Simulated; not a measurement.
# NiRh2Se3S, r2SCAN: a self-consistent calculation at fixed positions

Program: an electronic-structure code (development build), plane waves with its own PAW datasets. The cell is a crystal's, with a point defect. It was generated, and needn't be a real material.

## Input

Lengths are in Å, energies in eV and positions fractional. Keys for the starting density, mixing and convergence are left out.

```yaml
crystal:
  lattice:
    - [-0.033572, 3.862255, -0.06975]
    - [6.392495, -0.057797, -0.071114]
    - [-2.936058, 2.061635, -5.299746]
  atoms:
    - { symbol: Ni, position: [0.001328, 0.987113, 0.980773] }
    - { symbol: Rh, position: [0.229295, 0.732988, 0.485694] }
    - { symbol: Rh, position: [0.76868, 0.285382, 0.543232] }
    - { symbol: Se, position: [0.358844, 0.976945, 0.286566] }
    - { symbol: Se, position: [0.663768, 0.010392, 0.747231] }
    - { symbol: Se, position: [0.901935, 0.451781, 0.215181] }
    - { symbol: S, position: [0.079177, 0.545751, 0.779201] }
kpoints:
  mp_grid: { grid: [5, 3, 4], shift: [0.0, 0.5, 0.0] }
magnetization:
  spin_polarized: false
scf:
  occupations: { method: fermi_dirac, width: 0.031 }
  lower_state_search: "off"
hamiltonian:
  pseudopotentials: { kind: paw }
  xc: r2scan
basis:
  ecutwfc: 500
```

## Result

- Free energy: -36017.9118 eV per cell, -5145.4160 eV per atom (its zero depends on the PAW datasets)
- Energy extrapolated to zero smearing: -36017.9052 eV per cell
- Valence electrons: 106
- k-points at the start of the run: 31
- Spin: not polarised

Electrons near each atom are the smooth valence density's integral over a sphere (radii in Å: Ni 1.38, Rh 1.40, Se 1.40, S 1.32). The spheres may overlap, only waves up to 11 Å⁻¹ are summed, and the values aren't ionic charges.

| Atom | Electrons |
|---|---|
| Ni 1 | 17.56 |
| Rh 2 | 16.36 |
| Rh 3 | 16.18 |
| Se 4 | 15.09 |
| Se 5 | 15.16 |
| Se 6 | 14.94 |
| S 7 | 5.28 |

Long-wave Fourier components of the smooth valence density, as its integral over the cell times exp(-iG·r), in electrons:

| h k l | d, Å | Re | Im |
|---|---|---|---|
| 0 1 0 | 5.625 | 21.5 | -0.15 |
| 0 1 -1 | 5.316 | 11.2 | -10.9 |
| 0 0 1 | 5.294 | -11.7 | -4.15 |
| 1 0 1 | 3.671 | 0.68 | -0.02 |
| 1 0 0 | 3.583 | 16.6 | 6.20 |
| 1 -1 1 | 3.332 | 15.1 | 10.4 |
| 1 1 0 | 3.273 | 15.9 | -6.76 |
| 0 2 -1 | 3.190 | 23.6 | 6.44 |
| 0 1 1 | 3.175 | 13.8 | 8.95 |
| 0 1 -2 | 3.008 | 11.2 | -8.00 |
| 1 1 1 | 2.869 | -33.4 | 10.6 |
| 1 -1 0 | 2.821 | -32.7 | -3.67 |
| 1 -1 2 | 2.819 | 19.7 | 4.70 |
| 0 2 0 | 2.812 | 24.6 | 10.6 |

This state isn't known to be the ground state.
